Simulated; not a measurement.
# Au4S8Na4, r2SCAN: a self-consistent calculation at fixed positions

Program: an electronic-structure code (development build), plane waves with its own PAW datasets. The cell is a known structure type with other elements put in, at an estimated volume. It was generated, and needn't be a real material.

## Input

Lengths are in Å, energies in eV and positions fractional. Keys for the starting density, mixing and convergence are left out.

```yaml
crystal:
  lattice:
    - [6.73253, 0.0, 0.0]
    - [0.0, 8.064398, 0.0]
    - [-1.701054, 0.0, 6.247982]
  atoms:
    - { symbol: Au, position: [0.2176, 0.6311, 0.0087] }
    - { symbol: Au, position: [0.7824, 0.1311, 0.4913] }
    - { symbol: Au, position: [0.7824, 0.3689, 0.9913] }
    - { symbol: Au, position: [0.2176, 0.8689, 0.5087] }
    - { symbol: S, position: [0.4157, 0.8314, 0.2506] }
    - { symbol: S, position: [0.5843, 0.3314, 0.2494] }
    - { symbol: S, position: [0.5843, 0.1686, 0.7494] }
    - { symbol: S, position: [0.4157, 0.6686, 0.7506] }
    - { symbol: Na, position: [0.275, 0.366, 0.488] }
    - { symbol: Na, position: [0.725, 0.866, 0.012] }
    - { symbol: Na, position: [0.725, 0.634, 0.512] }
    - { symbol: Na, position: [0.275, 0.134, 0.988] }
    - { symbol: S, position: [0.9795, 0.5764, 0.2122] }
    - { symbol: S, position: [0.0205, 0.0764, 0.2878] }
    - { symbol: S, position: [0.0205, 0.4236, 0.7878] }
    - { symbol: S, position: [0.9795, 0.9236, 0.7122] }
kpoints:
  mp_grid: { grid: [3, 3, 3], shift: [0.0, 0.0, 0.0] }
magnetization:
  spin_polarized: false
scf:
  occupations: { method: fermi_dirac, width: 0.0245 }
  lower_state_search: "off"
hamiltonian:
  pseudopotentials: { kind: paw }
  xc: r2scan
basis:
  ecutwfc: 500
```

## Result

- Free energy: -65864.9703 eV per cell, -4116.5606 eV per atom (its zero depends on the PAW datasets)
- Energy extrapolated to zero smearing: -65864.9703 eV per cell
- Valence electrons: 160
- k-points at the start of the run: 10
- Spin: not polarised

Electrons near each atom are the smooth valence density's integral over a sphere (radii in Å: Au 1.40, S 1.32, Na 1.40). The spheres may overlap, only waves up to 11 Å⁻¹ are summed, and the values aren't ionic charges.

| Atom | Electrons |
|---|---|
| Au 1 | 17.99 |
| Au 2 | 17.99 |
| Au 3 | 17.99 |
| Au 4 | 17.99 |
| S 5 | 5.35 |
| S 6 | 5.35 |
| S 7 | 5.35 |
| S 8 | 5.35 |
| Na 9 | 8.25 |
| Na 10 | 8.25 |
| Na 11 | 8.25 |
| Na 12 | 8.25 |
| S 13 | 5.38 |
| S 14 | 5.38 |
| S 15 | 5.38 |
| S 16 | 5.38 |

Long-wave Fourier components of the smooth valence density, as its integral over the cell times exp(-iG·r), in electrons:

| h k l | d, Å | Re | Im |
|---|---|---|---|
| 1 0 0 | 6.496 | 11.1 | 0.00 |
| 1 1 0 | 5.059 | 29.1 | 0.00 |
| 1 -1 0 | 5.059 | -29.1 | 0.00 |
| 0 1 1 | 4.939 | -25.4 | 0.00 |
| 0 1 -1 | 4.939 | -25.4 | 0.00 |
| 1 1 -1 | 4.396 | -12.4 | 0.00 |
| 1 -1 -1 | 4.396 | -12.4 | 0.00 |
| 0 2 0 | 4.032 | -6.88 | 0.00 |
| 1 1 1 | 3.589 | -14.4 | 0.00 |
| 1 -1 1 | 3.589 | -14.4 | 0.00 |
| 1 2 0 | 3.426 | 12.6 | 0.00 |
| 1 -2 0 | 3.426 | 12.6 | 0.00 |
| 0 2 1 | 3.388 | 0.05 | 0.00 |
| 0 2 -1 | 3.388 | -0.05 | 0.00 |

This state isn't known to be the ground state.
